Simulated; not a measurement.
# Lu2O6B2, r2SCAN: a self-consistent calculation at fixed positions

Program: an electronic-structure code (development build), plane waves with its own PAW datasets. The cell matches entry 2300379 of the Crystallography Open Database, at 1.038 times its volume per atom.

## Input

Lengths are in Å, energies in eV and positions fractional. Keys for the starting density, mixing and convergence are left out.

```yaml
crystal:
  lattice:
    - [2.488823, 4.310762, 0.0]
    - [-2.488823, 4.310762, 0.0]
    - [-2.488823, 1.436917, 5.472544]
  atoms:
    - { symbol: Lu, position: [0.0, 0.0, 0.0] }
    - { symbol: Lu, position: [0.5, 0.0, 0.5] }
    - { symbol: O, position: [0.9713, 0.7787, 0.75] }
    - { symbol: O, position: [0.25, 0.2213, 0.75] }
    - { symbol: O, position: [0.5287, 0.5, 0.75] }
    - { symbol: O, position: [0.0287, 0.2213, 0.25] }
    - { symbol: O, position: [0.75, 0.7787, 0.25] }
    - { symbol: O, position: [0.4713, 0.5, 0.25] }
    - { symbol: B, position: [0.25, 0.5, 0.75] }
    - { symbol: B, position: [0.75, 0.5, 0.25] }
kpoints:
  mp_grid: { grid: [4, 5, 4], shift: [0.0, 0.5, 0.5] }
magnetization:
  spin_polarized: false
scf:
  occupations: { method: fermi_dirac }
  lower_state_search: "off"
hamiltonian:
  pseudopotentials: { kind: paw }
  xc: r2scan
basis:
  ecutwfc: 500
```

## Result

- Free energy: -33229.5629 eV per cell, -3322.9563 eV per atom (its zero depends on the PAW datasets)
- Energy extrapolated to zero smearing: -33229.5629 eV per cell
- Valence electrons: 92
- k-points at the start of the run: 40
- Spin: not polarised

Electrons near each atom are the smooth valence density's integral over a sphere (radii in Å: Lu 1.40, O 0.95, B 1.15). The spheres may overlap, only waves up to 11 Å⁻¹ are summed, and the values aren't ionic charges.

| Atom | Electrons |
|---|---|
| Lu 1 | 22.89 |
| Lu 2 | 22.89 |
| O 3 | 5.92 |
| O 4 | 5.92 |
| O 5 | 5.92 |
| O 6 | 5.92 |
| O 7 | 5.92 |
| O 8 | 5.92 |
| B 9 | 5.18 |
| B 10 | 5.18 |

Long-wave Fourier components of the smooth valence density, as its integral over the cell times exp(-iG·r), in electrons:

| h k l | d, Å | Re | Im |
|---|---|---|---|
| 0 1 0 | 3.817 | 28.9 | 0.00 |
| 1 0 -1 | 3.817 | 28.9 | 0.00 |
| 1 1 1 | 3.817 | 28.9 | 0.00 |
| 1 1 -1 | 2.973 | 42.2 | 0.00 |
| 0 1 2 | 2.973 | 42.2 | 0.00 |
| 1 0 1 | 2.973 | 42.2 | 0.00 |
| 0 0 2 | 2.736 | 4.75 | 0.00 |
| 1 2 1 | 2.489 | 21.8 | 0.00 |
| 1 -1 -1 | 2.489 | 21.8 | 0.00 |
| 2 1 0 | 2.489 | 21.8 | 0.00 |
| 1 2 0 | 2.265 | -16.7 | 0.00 |
| 1 2 2 | 2.265 | 16.7 | 0.00 |
| 1 -1 0 | 2.265 | 16.7 | 0.00 |
| 1 -1 -2 | 2.265 | -16.7 | 0.00 |

This state isn't known to be the ground state.
